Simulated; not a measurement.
# Te3As2NiAl3, BLYP: a self-consistent calculation at fixed positions

Program: an electronic-structure code (development build), plane waves with its own PAW datasets. The cell is a known structure type with other elements put in, at an estimated volume. It was generated, and needn't be a real material.

## Input

Lengths are in Å, energies in eV and positions fractional. Keys for the starting density, mixing and convergence are left out.

```yaml
crystal:
  lattice:
    - [7.225488, 0.0, 0.0]
    - [-3.612744, 6.257456, 0.0]
    - [0.0, 0.0, 4.384336]
  atoms:
    - { symbol: Te, position: [0.0, 0.40859, 0.5] }
    - { symbol: Te, position: [0.40859, 0.0, 0.5] }
    - { symbol: Te, position: [0.59141, 0.59141, 0.5] }
    - { symbol: As, position: [0.6667, 0.3333, 0.0] }
    - { symbol: As, position: [0.3333, 0.6667, 0.0] }
    - { symbol: Ni, position: [0.0, 0.0, 0.5] }
    - { symbol: Al, position: [0.7666, 0.0, 0.0] }
    - { symbol: Al, position: [0.2334, 0.2334, 0.0] }
    - { symbol: Al, position: [0.0, 0.7666, 0.0] }
kpoints:
  mp_grid: { grid: [3, 3, 4], shift: [0.0, 0.0, 0.5] }
magnetization:
  spin_polarized: false
scf:
  occupations: { method: fermi_dirac, width: 0.0393 }
  lower_state_search: "off"
hamiltonian:
  pseudopotentials: { kind: paw }
  xc: blyp
basis:
  ecutwfc: 420
```

## Result

- Free energy: -38193.0123 eV per cell, -4243.6680 eV per atom (its zero depends on the PAW datasets)
- Energy extrapolated to zero smearing: -38193.0022 eV per cell
- Valence electrons: 105
- k-points at the start of the run: 8
- Spin: not polarised

Electrons near each atom are the smooth valence density's integral over a sphere (radii in Å: Te 1.40, As 1.40, Ni 1.38, Al 1.40). The spheres may overlap, only waves up to 11 Å⁻¹ are summed, and the values aren't ionic charges.

| Atom | Electrons |
|---|---|
| Te 1 | 14.05 |
| Te 2 | 14.05 |
| Te 3 | 14.05 |
| As 4 | 13.88 |
| As 5 | 13.88 |
| Ni 6 | 17.42 |
| Al 7 | 1.83 |
| Al 8 | 1.83 |
| Al 9 | 1.83 |

Long-wave Fourier components of the smooth valence density, as its integral over the cell times exp(-iG·r), in electrons:

| h k l | d, Å | Re | Im |
|---|---|---|---|
| 1 -1 0 | 6.258 | -3.65 | 0.00 |
| 1 0 0 | 6.258 | -3.64 | 0.00 |
| 0 1 0 | 6.258 | -3.64 | 0.00 |
| 0 0 1 | 4.384 | -23.6 | 0.00 |
| 2 -1 0 | 3.613 | 22.7 | 20.1 |
| 1 -2 0 | 3.613 | 22.7 | -20.1 |
| 1 1 0 | 3.613 | 22.7 | -20.1 |
| 1 -1 1 | 3.591 | -17.5 | 0.00 |
| 1 -1 -1 | 3.591 | -17.5 | 0.00 |
| 0 1 1 | 3.591 | -17.5 | 0.00 |
| 0 1 -1 | 3.591 | -17.5 | 0.00 |
| 1 0 1 | 3.591 | -17.5 | 0.00 |
| 1 0 -1 | 3.591 | -17.5 | 0.00 |
| 2 -2 0 | 3.129 | 20.9 | 0.00 |

This state isn't known to be the ground state.
